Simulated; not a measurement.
# Cl8Au2Ag2, a composed functional: a self-consistent calculation at fixed positions

Program: an electronic-structure code (development build), plane waves with its own PAW datasets. The cell is a crystal's, with a point defect. It was generated, and needn't be a real material.

## Input

Lengths are in Å, energies in eV and positions fractional. Keys for the starting density, mixing and convergence are left out.

```yaml
crystal:
  lattice:
    - [-0.005418, 4.12772, 0.053835]
    - [3.08621, -1.995643, 5.427261]
    - [10.168235, 1.978172, -5.421952]
  atoms:
    - { symbol: Cl, position: [0.260933, 0.105984, 0.13694] }
    - { symbol: Cl, position: [0.804088, 0.337362, 0.352084] }
    - { symbol: Au, position: [0.786133, 0.886892, 0.840337] }
    - { symbol: Cl, position: [0.135641, 0.60899, 0.663653] }
    - { symbol: Cl, position: [0.211478, 0.315564, 0.904935] }
    - { symbol: Cl, position: [0.327418, 0.189971, 0.572332] }
    - { symbol: Cl, position: [0.79095, 0.694886, 0.086449] }
    - { symbol: Cl, position: [0.704404, 0.809852, 0.412838] }
    - { symbol: Ag, position: [0.816671, 0.209707, 0.750764] }
    - { symbol: Ag, position: [0.30083, 0.754384, 0.246803] }
    - { symbol: Au, position: [0.015193, 0.006617, 0.008036] }
    - { symbol: Cl, position: [0.47621, 0.453722, 0.500436] }
kpoints:
  mp_grid: { grid: [5, 3, 2], shift: [0.0, 0.0, 0.0] }
magnetization:
  spin_polarized: false
scf:
  occupations: { method: methfessel_paxton, width: 0.1222 }
  lower_state_search: "off"
hamiltonian:
  pseudopotentials: { kind: paw }
  xc:
    exchange: { pbe: { weight: 1.0, kappa: 0.868, mu: 0.1436 } }
    correlation: pbe
basis:
  ecutwfc: 420
```

## Result

- Free energy: -49612.1803 eV per cell, -4134.3484 eV per atom (its zero depends on the PAW datasets)
- Energy extrapolated to zero smearing: -49612.1811 eV per cell
- Valence electrons: 132
- k-points at the start of the run: 16
- Spin: not polarised

Electrons near each atom are the smooth valence density's integral over a sphere (radii in Å: Cl 1.28, Au 1.40, Ag 1.40). The spheres may overlap, only waves up to 11 Å⁻¹ are summed, and the values aren't ionic charges.

| Atom | Electrons |
|---|---|
| Cl 1 | 6.75 |
| Cl 2 | 6.09 |
| Au 3 | 18.03 |
| Cl 4 | 6.08 |
| Cl 5 | 6.28 |
| Cl 6 | 6.52 |
| Cl 7 | 6.36 |
| Cl 8 | 6.15 |
| Ag 9 | 18.10 |
| Ag 10 | 17.82 |
| Au 11 | 18.81 |
| Cl 12 | 6.52 |

Long-wave Fourier components of the smooth valence density, as its integral over the cell times exp(-iG·r), in electrons:

| h k l | d, Å | Re | Im |
|---|---|---|---|
| 0 0 1 | 11.535 | 18.4 | 9.55 |
| 0 1 0 | 6.263 | 25.6 | 4.49 |
| 0 0 2 | 5.767 | -12.8 | 8.50 |
| 0 1 1 | 5.558 | 52.7 | 13.9 |
| 0 1 -1 | 5.452 | 2.96 | -2.05 |
| 0 1 2 | 4.292 | -0.21 | -0.63 |
| 0 1 -2 | 4.195 | 6.94 | -12.1 |
| 1 0 0 | 3.893 | 17.2 | 7.88 |
| 1 0 1 | 3.884 | -5.10 | 16.5 |
| 1 -1 0 | 3.853 | 11.4 | 15.9 |
| 0 0 3 | 3.845 | -2.53 | -4.24 |
| 1 -1 1 | 3.826 | 6.18 | 11.4 |
| 1 0 -1 | 3.521 | 46.6 | -10.7 |
| 1 -1 -1 | 3.505 | 36.1 | -5.50 |

This state isn't known to be the ground state.
